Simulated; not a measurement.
# F6MnRb2Na, PBE: a self-consistent calculation at fixed positions

Program: an electronic-structure code (development build), plane waves with its own PAW datasets. The cell is a slab in vacuum. It was generated, and needn't be a real material.

## Input

Lengths are in Å, energies in eV and positions fractional. Keys for the starting density, mixing and convergence are left out.

```yaml
crystal:
  lattice:
    - [6.18297, 0.0, 0.0]
    - [3.082478, 5.41598, 0.0]
    - [0.0, 0.0, 13.374714]
  atoms:
    - { symbol: F, position: [0.982926, 0.578939, 0.242842] }
    - { symbol: F, position: [0.724058, 0.168793, 0.039517] }
    - { symbol: Mn, position: [0.871004, 0.841462, 0.139097] }
    - { symbol: Rb, position: [0.249741, 0.18327, 0.04164] }
    - { symbol: Rb, position: [0.551056, 0.53826, 0.233286] }
    - { symbol: F, position: [0.025457, 0.023324, 0.220864] }
    - { symbol: F, position: [0.569611, 0.040197, 0.20232] }
    - { symbol: F, position: [0.707041, 0.73644, 0.050404] }
    - { symbol: F, position: [0.142878, 0.694702, 0.066266] }
    - { symbol: Na, position: [0.197422, 0.190417, 0.321099] }
kpoints:
  mp_grid: { grid: [4, 4, 1], shift: [0.0, 0.5, 0.0] }
magnetization:
  spin_polarized: false
scf:
  occupations: { method: fermi_dirac }
  lower_state_search: "off"
hamiltonian:
  pseudopotentials: { kind: paw }
  xc: pbe
basis:
  ecutwfc: 420
```

## Result

- Free energy: -16776.0020 eV per cell, -1677.6002 eV per atom (its zero depends on the PAW datasets)
- Energy extrapolated to zero smearing: -16775.8053 eV per cell
- Valence electrons: 84
- k-points at the start of the run: 8
- Spin: not polarised

Electrons near each atom are the smooth valence density's integral over a sphere (radii in Å: F 0.96, Mn 1.40, Rb 1.40, Na 1.40). The spheres may overlap, only waves up to 11 Å⁻¹ are summed, and the values aren't ionic charges.

| Atom | Electrons |
|---|---|
| F 1 | 6.68 |
| F 2 | 6.61 |
| Mn 3 | 15.39 |
| Rb 4 | 7.45 |
| Rb 5 | 7.44 |
| F 6 | 6.67 |
| F 7 | 6.72 |
| F 8 | 6.67 |
| F 9 | 6.72 |
| Na 10 | 8.20 |

Long-wave Fourier components of the smooth valence density, as the integral over the cell of the density times exp(-iG·r), in electrons:

| h k l | d, Å | Re | Im |
|---|---|---|---|
| 0 0 1 | 13.375 | 38.5 | -56.9 |
| 0 0 2 | 6.687 | -11.1 | -31.5 |
| 0 1 0 | 5.416 | 13.7 | 6.59 |
| 1 0 0 | 5.374 | 13.6 | 7.78 |
| 1 1 0 | 5.366 | -11.7 | 13.4 |
| 0 1 1 | 5.020 | 13.8 | 1.28 |
| 0 1 -1 | 5.020 | 3.05 | 18.6 |
| 1 0 1 | 4.986 | 9.14 | 0.32 |
| 1 0 -1 | 4.986 | -0.04 | 22.2 |
| 1 1 1 | 4.980 | 5.07 | 22.6 |
| 1 1 -1 | 4.980 | -10.6 | 7.28 |
| 0 0 3 | 4.458 | 0.59 | -2.38 |
| 0 1 2 | 4.209 | 17.4 | -9.07 |
| 0 1 -2 | 4.209 | -17.0 | 8.98 |

This state isn't known to be the ground state. Spin polarisation was switched off, and a magnetic state may lie much lower.
